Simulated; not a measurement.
# Pb4F4Sr12, PBE: a self-consistent calculation at fixed positions

Program: an electronic-structure code (development build), plane waves with its own PAW datasets. The cell is disordered. It was generated, and needn't be a real material.

## Input

Lengths are in Å, energies in eV and positions fractional. Keys for the starting density, mixing and convergence are left out.

```yaml
crystal:
  lattice:
    - [8.609734, -0.473346, -0.74287]
    - [-1.127612, 8.871817, -0.815111]
    - [0.05239, -0.064085, 8.087642]
  atoms:
    - { symbol: Pb, position: [0.473192, 0.34932, 0.756503] }
    - { symbol: Pb, position: [0.591157, 0.582803, 0.540719] }
    - { symbol: Pb, position: [0.759767, 0.893086, 0.620943] }
    - { symbol: Pb, position: [0.947981, 0.009122, 0.935634] }
    - { symbol: F, position: [0.916952, 0.256679, 0.044368] }
    - { symbol: F, position: [0.97987, 0.791476, 0.762312] }
    - { symbol: F, position: [0.447104, 0.917561, 0.172661] }
    - { symbol: F, position: [0.172922, 0.851753, 0.875458] }
    - { symbol: Sr, position: [0.128045, 0.816752, 0.186898] }
    - { symbol: Sr, position: [0.021419, 0.472634, 0.333929] }
    - { symbol: Sr, position: [0.333153, 0.14888, 0.410421] }
    - { symbol: Sr, position: [0.306891, 0.821677, 0.595174] }
    - { symbol: Sr, position: [0.629364, 0.407722, 0.185878] }
    - { symbol: Sr, position: [0.100259, 0.298198, 0.674333] }
    - { symbol: Sr, position: [0.592828, 0.069172, 0.909442] }
    - { symbol: Sr, position: [0.239102, 0.279984, 0.055506] }
    - { symbol: Sr, position: [0.382911, 0.645141, 0.947328] }
    - { symbol: Sr, position: [0.727371, 0.83185, 0.187711] }
    - { symbol: Sr, position: [0.720307, 0.224282, 0.531934] }
    - { symbol: Sr, position: [0.824605, 0.536396, 0.85222] }
kpoints:
  mp_grid: { grid: [2, 2, 3], shift: [0.0, 0.0, 0.0] }
magnetization:
  spin_polarized: false
scf:
  occupations: { method: gaussian, width: 0.0806 }
  lower_state_search: "off"
hamiltonian:
  pseudopotentials: { kind: paw }
  xc: pbe
basis:
  ecutwfc: 420
```

## Result

- Free energy: -93387.9275 eV per cell, -4669.3964 eV per atom (its zero depends on the PAW datasets)
- Energy extrapolated to zero smearing: -93387.9045 eV per cell
- Valence electrons: 204
- k-points at the start of the run: 8
- Spin: not polarised

Electrons near each atom are the smooth valence density's integral over a sphere (radii in Å: Pb 1.40, F 0.96, Sr 1.40). The spheres may overlap, only waves up to 11 Å⁻¹ are summed, and the values aren't ionic charges.

| Atom | Electrons |
|---|---|
| Pb 1 | 12.32 |
| Pb 2 | 12.15 |
| Pb 3 | 12.11 |
| Pb 4 | 12.15 |
| F 5 | 6.66 |
| F 6 | 6.70 |
| F 7 | 6.65 |
| F 8 | 6.69 |
| Sr 9 | 8.08 |
| Sr 10 | 8.06 |
| Sr 11 | 8.13 |
| Sr 12 | 8.04 |
| Sr 13 | 8.14 |
| Sr 14 | 8.13 |
| Sr 15 | 8.10 |
| Sr 16 | 8.14 |
| Sr 17 | 8.07 |
| Sr 18 | 8.06 |
| Sr 19 | 8.16 |
| Sr 20 | 8.07 |

Long-wave Fourier components of the smooth valence density, as its integral over the cell times exp(-iG·r), in electrons:

| h k l | d, Å | Re | Im |
|---|---|---|---|
| 0 1 0 | 8.789 | 7.59 | 1.41 |
| 1 0 0 | 8.486 | -4.85 | 10.9 |
| 0 0 1 | 8.009 | 13.2 | 23.0 |
| 1 -1 0 | 6.743 | 13.8 | -6.46 |
| 0 1 -1 | 6.291 | 13.0 | -2.13 |
| 1 0 -1 | 6.132 | 22.0 | -8.65 |
| 1 1 0 | 5.619 | 10.6 | 2.74 |
| 0 1 1 | 5.608 | 9.92 | 0.70 |
| 1 0 1 | 5.559 | 9.06 | -6.79 |
| 1 -1 1 | 5.185 | -0.01 | 19.0 |
| 1 -1 -1 | 5.132 | -1.43 | -13.0 |
| 1 1 -1 | 4.932 | 29.0 | -10.3 |
| 0 2 0 | 4.394 | -9.94 | 31.9 |
| 1 1 1 | 4.327 | -2.73 | 19.4 |

This state isn't known to be the ground state.
